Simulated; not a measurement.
# Sn5BTi10, PBE: a self-consistent calculation at fixed positions

Program: an electronic-structure code (development build), plane waves with its own PAW datasets. The cell is a crystal's, with a point defect. It was generated, and needn't be a real material.

## Input

Lengths are in Å, energies in eV and positions fractional. Keys for the starting density, mixing and convergence are left out.

```yaml
crystal:
  lattice:
    - [7.78353, -0.109474, 0.035038]
    - [-3.986572, 6.768285, 0.145547]
    - [0.023742, 0.127587, 5.190578]
  atoms:
    - { symbol: Sn, position: [0.615185, 0.980062, 0.263468] }
    - { symbol: B, position: [0.58945, 0.630606, 0.749262] }
    - { symbol: Sn, position: [0.008221, 0.591602, 0.280064] }
    - { symbol: Sn, position: [0.437031, 0.004185, 0.740547] }
    - { symbol: Sn, position: [0.392642, 0.40655, 0.258964] }
    - { symbol: Sn, position: [0.015267, 0.462415, 0.732615] }
    - { symbol: Ti, position: [0.322035, 0.650378, 0.022319] }
    - { symbol: Ti, position: [0.686333, 0.375635, 0.517465] }
    - { symbol: Ti, position: [0.668223, 0.331494, 0.006855] }
    - { symbol: Ti, position: [0.362143, 0.722875, 0.499877] }
    - { symbol: Ti, position: [0.225796, 0.986437, 0.279913] }
    - { symbol: Ti, position: [0.188442, 0.190391, 0.770855] }
    - { symbol: Ti, position: [0.985004, 0.236011, 0.193628] }
    - { symbol: Ti, position: [0.770822, 0.028941, 0.768361] }
    - { symbol: Ti, position: [0.731559, 0.740231, 0.205626] }
    - { symbol: Ti, position: [0.979522, 0.779213, 0.747115] }
kpoints:
  mp_grid: { grid: [3, 3, 4], shift: [0.5, 0.5, 0.5] }
magnetization:
  spin_polarized: false
scf:
  occupations: { method: fermi_dirac }
  lower_state_search: "off"
hamiltonian:
  pseudopotentials: { kind: paw }
  xc: pbe
basis:
  ecutwfc: 420
```

## Result

- Free energy: -55270.3164 eV per cell, -3454.3948 eV per atom (its zero depends on the PAW datasets)
- Energy extrapolated to zero smearing: -55270.0614 eV per cell
- Valence electrons: 193
- k-points at the start of the run: 18
- Spin: not polarised

Electrons near each atom are the smooth valence density's integral over a sphere (radii in Å: Sn 1.40, B 1.15, Ti 1.40). The spheres may overlap, only waves up to 11 Å⁻¹ are summed, and the values aren't ionic charges.

| Atom | Electrons |
|---|---|
| Sn 1 | 12.99 |
| B 2 | 2.38 |
| Sn 3 | 12.94 |
| Sn 4 | 12.84 |
| Sn 5 | 12.66 |
| Sn 6 | 12.89 |
| Ti 7 | 11.35 |
| Ti 8 | 11.27 |
| Ti 9 | 11.11 |
| Ti 10 | 11.67 |
| Ti 11 | 10.82 |
| Ti 12 | 10.73 |
| Ti 13 | 11.01 |
| Ti 14 | 11.01 |
| Ti 15 | 10.94 |
| Ti 16 | 10.85 |

Long-wave Fourier components of the smooth valence density, as its integral over the cell times exp(-iG·r), in electrons:

| h k l | d, Å | Re | Im |
|---|---|---|---|
| 1 -1 0 | 6.815 | -23.8 | 3.67 |
| 0 1 0 | 6.705 | -3.43 | 2.06 |
| 1 0 0 | 6.648 | -1.86 | -0.18 |
| 0 0 1 | 5.186 | 0.89 | -8.61 |
| 0 1 1 | 4.203 | 5.56 | 4.73 |
| 1 -1 -1 | 4.159 | 1.75 | 17.3 |
| 1 0 1 | 4.156 | 3.51 | 12.8 |
| 1 -1 1 | 4.095 | 12.1 | -1.33 |
| 1 0 -1 | 4.025 | 1.84 | -6.59 |
| 0 1 -1 | 4.008 | -5.80 | -16.6 |
| 1 -2 0 | 3.925 | 6.43 | 12.7 |
| 2 -1 0 | 3.890 | 2.59 | -9.02 |
| 1 1 0 | 3.829 | -6.66 | -0.03 |
| 2 -2 0 | 3.408 | -3.15 | -5.17 |

This state isn't known to be the ground state.
